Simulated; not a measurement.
# Ir3Hf, r2SCAN with spin-orbit coupling: a self-consistent calculation at fixed positions

Program: an electronic-structure code (development build), plane waves with its own PAW datasets. The cell is strained, with displaced atoms. It was generated, and needn't be a real material.

## Input

Lengths are in Å, energies in eV and positions fractional. Keys for the starting density, mixing and convergence are left out.

```yaml
crystal:
  lattice:
    - [3.99189, -0.052307, -0.055067]
    - [-0.052307, 3.985297, 0.064354]
    - [-0.055067, 0.064354, 4.01261]
  atoms:
    - { symbol: Ir, position: [0.013671, 0.522922, 0.526065], spin: 1, spin_axis: [-0.01372, 0.01603, 0.99978] }
    - { symbol: Ir, position: [0.473457, 0.019855, 0.48781], spin: 1, spin_axis: [-0.01372, 0.01603, 0.99978] }
    - { symbol: Ir, position: [0.510823, 0.483095, 0.006923], spin: 1, spin_axis: [-0.01372, 0.01603, 0.99978] }
    - { symbol: Hf, position: [0.008428, 0.997563, 0.003997] }
kpoints:
  mp_grid: { grid: [5, 5, 5], shift: [0.0, 0.5, 0.5] }
magnetization:
  noncollinear: true
  spin_orbit: true
scf:
  occupations: { method: gaussian, width: 0.1295 }
hamiltonian:
  pseudopotentials: { kind: paw_fr }
  xc: r2scan
basis:
  ecutwfc: 500
```

## Result

- Free energy: -51482.2110 eV per cell, -12870.5527 eV per atom (its zero depends on the PAW datasets)
- Energy extrapolated to zero smearing: -51482.1982 eV per cell
- Valence electrons: 77
- k-points at the start of the run: 125
- Spin: spinor wavefunctions, with every site's spin moment under 0.01 μB

Electrons near each atom are the smooth valence density's integral over a sphere (radii in Å: Ir 1.40, Hf 1.40). The spheres may overlap, only waves up to 11 Å⁻¹ are summed, and the values aren't ionic charges.

| Atom | Electrons |
|---|---|
| Ir 1 | 16.10 |
| Ir 2 | 16.11 |
| Ir 3 | 16.09 |
| Hf 4 | 24.22 |

Long-wave Fourier components of the smooth valence density, as its integral over the cell times exp(-iG·r), in electrons:

| h k l | d, Å | Re | Im |
|---|---|---|---|
| 0 0 1 | 4.010 | 8.09 | 0.03 |
| 1 0 0 | 3.990 | 8.04 | -3.37 |
| 0 1 0 | 3.983 | 8.00 | -0.76 |
| 0 1 1 | 2.872 | 6.92 | -3.22 |
| 1 0 -1 | 2.867 | 7.33 | -0.13 |
| 1 -1 0 | 2.856 | 7.58 | -6.11 |
| 1 0 1 | 2.791 | 7.32 | 4.27 |
| 1 1 0 | 2.783 | 7.53 | 1.44 |
| 0 1 -1 | 2.782 | 7.56 | 1.32 |
| 1 -1 -1 | 2.373 | 36.5 | 1.64 |
| 1 1 1 | 2.290 | 34.6 | -2.79 |
| 1 1 -1 | 2.283 | 35.0 | -0.31 |
| 1 -1 1 | 2.281 | 34.3 | -1.02 |
| 0 0 2 | 2.005 | 28.8 | -2.06 |

This state isn't known to be the ground state.
